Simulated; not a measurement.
# TbO4AsBi2, PBE +U: a self-consistent calculation at fixed positions

Program: an electronic-structure code (development build), plane waves with its own PAW datasets. The cell is a known structure type with other elements put in, at an estimated volume. It was generated, and needn't be a real material.

## Input

Lengths are in Å, energies in eV and positions fractional. Keys for the starting density, mixing and convergence are left out.

```yaml
crystal:
  lattice:
    - [3.77103533, 0.0, 0.0]
    - [0.0, 3.77103533, 0.0]
    - [0.0, 0.0, 8.89970569]
  atoms:
    - { symbol: Tb, position: [0.0, 0.0, 0.0], spin: 6.0 }
    - { symbol: O, position: [0.5, 0.0, 0.846] }
    - { symbol: O, position: [0.0, 0.5, 0.846] }
    - { symbol: O, position: [0.5, 0.0, 0.154] }
    - { symbol: O, position: [0.0, 0.5, 0.154] }
    - { symbol: As, position: [0.0, 0.0, 0.5] }
    - { symbol: Bi, position: [0.5, 0.5, 0.7271] }
    - { symbol: Bi, position: [0.5, 0.5, 0.2729] }
kpoints:
  mp_grid: { grid: [5, 5, 2], shift: [0.5, 0.5, 0.0] }
magnetization:
  spin_polarized: true
scf:
  occupations: { method: fermi_dirac, width: 0.0904 }
hamiltonian:
  pseudopotentials: { kind: paw }
  xc: pbe
  hubbard:
    projectors: all-electron-ortho-atomic
    sites: [{ species: Tb, l: f, u_eff: 2.54 }]
basis:
  ecutwfc: 420
```

## Result

- Free energy: -41864.0990 eV per cell, -5233.0124 eV per atom (its zero depends on the PAW datasets)
- Energy extrapolated to zero smearing: -41864.0347 eV per cell
- Valence electrons: 88
- k-points at the start of the run: 12
- Spin: collinear
- Total spin moment of the cell: about 5.9 μB

Electrons near each atom are the smooth valence density's integral over a sphere (radii in Å: Tb 1.40, O 0.95, As 1.40, Bi 1.40). The spheres may overlap, only waves up to 11 Å⁻¹ are summed, and the values aren't ionic charges. The spin moments are the program's own, from other spheres that don't overlap.

| Atom | Electrons | Spin moment, μB |
|---|---|---|
| Tb 1 | 16.91 | 5.92 |
| O 2 | 5.77 | 0.00 |
| O 3 | 5.77 | 0.00 |
| O 4 | 5.77 | 0.00 |
| O 5 | 5.77 | 0.00 |
| As 6 | 13.74 | -0.08 |
| Bi 7 | 12.91 | 0.00 |
| Bi 8 | 12.91 | 0.00 |

Eigenvalues of the Hubbard occupation matrices (spin up; spin down):

- Tb 1 4f: 1.00 1.00 1.00 1.00 1.00 1.00 1.00; 0.01 0.01 0.01 0.01 0.02 0.04 0.94

Long-wave Fourier components of the smooth valence density, as its integral over the cell times exp(-iG·r), in electrons:

| h k l | d, Å | Re | Im |
|---|---|---|---|
| 0 0 1 | 8.900 | 12.7 | 0.00 |
| 0 0 2 | 4.450 | -1.36 | 0.00 |
| 0 1 0 | 3.771 | 5.77 | 0.00 |
| 1 0 0 | 3.771 | 5.77 | 0.00 |
| 0 1 1 | 3.472 | 4.55 | 0.00 |
| 0 1 -1 | 3.472 | 4.55 | 0.00 |
| 1 0 1 | 3.472 | 4.55 | 0.00 |
| 1 0 -1 | 3.472 | 4.55 | 0.00 |
| 0 0 3 | 2.967 | -9.25 | 0.00 |
| 0 1 2 | 2.877 | 35.2 | 0.00 |
| 0 1 -2 | 2.877 | 35.2 | 0.00 |
| 1 0 2 | 2.877 | 35.2 | 0.00 |
| 1 0 -2 | 2.877 | 35.2 | 0.00 |
| 1 1 0 | 2.667 | 16.7 | 0.00 |

This state isn't known to be the ground state. An open f shell has many self-consistent states, and a run often ends in a higher one.
